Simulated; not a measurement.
# HfLi2F6, a composed functional: a self-consistent calculation at fixed positions

Program: an electronic-structure code (development build), plane waves with its own PAW datasets. The cell is strained, with displaced atoms. It was generated, and needn't be a real material.

## Input

Lengths are in Å, energies in eV and positions fractional. Keys for the starting density, mixing and convergence are left out.

```yaml
crystal:
  lattice:
    - [2.690954, 4.55247, -0.049206]
    - [-2.473551, 4.426952, -0.012137]
    - [-0.034611, -0.033068, 4.67814]
  atoms:
    - { symbol: Hf, position: [0.999619, 0.000173, 0.996884] }
    - { symbol: Li, position: [0.334199, 0.332673, 0.496919] }
    - { symbol: Li, position: [0.664167, 0.664677, 0.501133] }
    - { symbol: F, position: [0.996065, 0.324561, 0.262062] }
    - { symbol: F, position: [0.672931, 0.001786, 0.253958] }
    - { symbol: F, position: [0.33087, 0.67141, 0.261276] }
    - { symbol: F, position: [0.668807, 0.328866, 0.744893] }
    - { symbol: F, position: [0.321081, 0.000441, 0.747024] }
    - { symbol: F, position: [0.994017, 0.669774, 0.742383] }
kpoints:
  mp_grid: { grid: [4, 4, 4], shift: [0.0, 0.0, 0.0] }
magnetization:
  spin_polarized: false
scf:
  occupations: { method: gaussian, width: 0.0498 }
  lower_state_search: "off"
hamiltonian:
  pseudopotentials: { kind: paw }
  xc:
    exchange: { pbe: { weight: 1.0, kappa: 0.553, mu: 0.1429 } }
    correlation: pbesol
basis:
  ecutwfc: 420
```

## Result

- Free energy: -20851.9116 eV per cell, -2316.8791 eV per atom (its zero depends on the PAW datasets)
- Energy extrapolated to zero smearing: -20851.9116 eV per cell
- Valence electrons: 74
- k-points at the start of the run: 36
- Spin: not polarised

Electrons near each atom are the smooth valence density's integral over a sphere (radii in Å: Hf 1.40, Li 1.40, F 0.96). The spheres may overlap, only waves up to 11 Å⁻¹ are summed, and the values aren't ionic charges.

| Atom | Electrons |
|---|---|
| Hf 1 | 24.08 |
| Li 2 | 3.12 |
| Li 3 | 3.17 |
| F 4 | 6.72 |
| F 5 | 6.70 |
| F 6 | 6.71 |
| F 7 | 6.71 |
| F 8 | 6.70 |
| F 9 | 6.71 |

Long-wave Fourier components of the smooth valence density, as its integral over the cell times exp(-iG·r), in electrons:

| h k l | d, Å | Re | Im |
|---|---|---|---|
| 0 0 1 | 4.678 | 15.0 | 0.39 |
| 1 0 0 | 4.569 | 19.5 | 0.33 |
| 1 1 0 | 4.485 | 19.7 | -0.35 |
| 0 1 0 | 4.382 | 19.2 | -0.22 |
| 1 0 -1 | 3.300 | 19.7 | -0.37 |
| 1 1 -1 | 3.259 | 19.7 | 0.18 |
| 1 0 1 | 3.237 | 19.7 | 0.76 |
| 1 1 1 | 3.216 | 19.7 | 0.17 |
| 0 1 1 | 3.207 | 20.1 | 0.11 |
| 0 1 -1 | 3.189 | 20.3 | -0.22 |
| 2 1 0 | 2.643 | 3.25 | -0.47 |
| 1 -1 0 | 2.580 | 4.48 | -0.14 |
| 1 2 0 | 2.535 | 4.34 | -0.31 |
| 0 0 2 | 2.339 | -10.1 | 1.28 |

This state isn't known to be the ground state.
